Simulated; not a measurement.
# TmS2Sr, PBE: a self-consistent calculation at fixed positions

Program: an electronic-structure code (development build), plane waves with its own PAW datasets. The cell is a known structure type with other elements put in, at an estimated volume. It was generated, and needn't be a real material.

## Input

Lengths are in Å, energies in eV and positions fractional. Keys for the starting density, mixing and convergence are left out.

```yaml
crystal:
  lattice:
    - [4.063239, 0.0, 0.0]
    - [-2.031619, 3.518869, 0.0]
    - [-2.031619, 1.172953, 6.837051]
  atoms:
    - { symbol: Tm, position: [0.0, 0.0, 0.0] }
    - { symbol: S, position: [0.25731, 0.74269, 0.77193] }
    - { symbol: S, position: [0.74269, 0.25731, 0.22807] }
    - { symbol: Sr, position: [0.5, 0.5, 0.5] }
kpoints:
  mp_grid: { grid: [5, 5, 3], shift: [0.0, 0.0, 0.5] }
magnetization:
  spin_polarized: false
scf:
  occupations: { method: methfessel_paxton, width: 0.0147 }
  lower_state_search: "off"
hamiltonian:
  pseudopotentials: { kind: paw }
  xc: pbe
basis:
  ecutwfc: 420
```

## Result

- Free energy: -18268.0140 eV per cell, -4567.0035 eV per atom (its zero depends on the PAW datasets)
- Energy extrapolated to zero smearing: -18268.0141 eV per cell
- Valence electrons: 45
- k-points at the start of the run: 24
- Spin: not polarised

Electrons near each atom are the smooth valence density's integral over a sphere (radii in Å: Tm 1.40, S 1.32, Sr 1.40). The spheres may overlap, only waves up to 11 Å⁻¹ are summed, and the values aren't ionic charges.

| Atom | Electrons |
|---|---|
| Tm 1 | 20.87 |
| S 2 | 5.39 |
| S 3 | 5.39 |
| Sr 4 | 8.06 |

Long-wave Fourier components of the smooth valence density, as its integral over the cell times exp(-iG·r), in electrons:

| h k l | d, Å | Re | Im |
|---|---|---|---|
| 0 0 1 | 6.837 | 14.1 | 0.00 |
| 1 0 0 | 3.468 | 11.3 | 0.00 |
| 0 1 0 | 3.468 | 11.3 | 0.00 |
| 1 -1 -1 | 3.468 | 11.3 | 0.00 |
| 0 0 2 | 3.418 | 15.9 | 0.00 |
| 1 0 -1 | 3.328 | 15.6 | 0.00 |
| 0 1 1 | 3.328 | 15.6 | 0.00 |
| 1 -1 0 | 3.328 | 15.6 | 0.00 |
| 0 1 -1 | 2.901 | 25.0 | 0.00 |
| 1 0 1 | 2.901 | 25.0 | 0.00 |
| 1 -1 -2 | 2.901 | 25.0 | 0.00 |
| 0 1 2 | 2.671 | 9.82 | 0.00 |
| 1 0 -2 | 2.671 | 9.82 | 0.00 |
| 1 -1 1 | 2.671 | 9.82 | 0.00 |

This state isn't known to be the ground state.
